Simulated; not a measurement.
# Li2Se, r2SCAN: a self-consistent calculation at fixed positions

Program: an electronic-structure code (development build), plane waves with its own PAW datasets. The cell matches entry 1011373 of the Crystallography Open Database, at 0.975 times its volume per atom.

## Input

Lengths are in Å, energies in eV and positions fractional. Keys for the starting density, mixing and convergence are left out.

```yaml
crystal:
  lattice:
    - [0.0, 2.977449, 2.977449]
    - [2.977449, 0.0, 2.977449]
    - [2.977449, 2.977449, 0.0]
  atoms:
    - { symbol: Li, position: [0.25, 0.25, 0.25] }
    - { symbol: Li, position: [0.75, 0.75, 0.75] }
    - { symbol: Se, position: [0.0, 0.0, 0.0] }
kpoints:
  mp_grid: { grid: [5, 5, 5], shift: [0.0, 0.0, 0.0] }
magnetization:
  spin_polarized: false
scf:
  occupations: { method: fermi_dirac }
  lower_state_search: "off"
hamiltonian:
  pseudopotentials: { kind: paw }
  xc: r2scan
basis:
  ecutwfc: 500
```

## Result

- Free energy: -5892.6793 eV per cell, -1964.2264 eV per atom (its zero depends on the PAW datasets)
- Energy extrapolated to zero smearing: -5892.6793 eV per cell
- Valence electrons: 22
- k-points at the start of the run: 10
- Spin: not polarised

Electrons near each atom are the smooth valence density's integral over a sphere (radii in Å: Li 1.40, Se 1.40). The spheres may overlap, only waves up to 11 Å⁻¹ are summed, and the values aren't ionic charges.

| Atom | Electrons |
|---|---|
| Li 1 | 2.82 |
| Li 2 | 2.82 |
| Se 3 | 15.25 |

Long-wave Fourier components of the smooth valence density, as its integral over the cell times exp(-iG·r), in electrons:

| h k l | d, Å | Re | Im |
|---|---|---|---|
| 0 0 1 | 3.438 | 11.9 | 0.00 |
| 0 1 0 | 3.438 | 11.9 | 0.00 |
| 1 0 0 | 3.438 | 11.9 | 0.00 |
| 1 1 1 | 3.438 | 11.9 | 0.00 |
| 0 1 1 | 2.977 | 7.23 | 0.00 |
| 1 0 1 | 2.977 | 7.23 | 0.00 |
| 1 1 0 | 2.977 | 7.23 | 0.00 |
| 0 1 -1 | 2.105 | 11.2 | 0.00 |
| 1 0 -1 | 2.105 | 11.2 | 0.00 |
| 1 1 2 | 2.105 | 11.2 | 0.00 |
| 1 2 1 | 2.105 | 11.2 | 0.00 |
| 1 -1 0 | 2.105 | 11.2 | 0.00 |
| 2 1 1 | 2.105 | 11.2 | 0.00 |
| 0 1 2 | 1.796 | 6.85 | 0.00 |

This state isn't known to be the ground state.
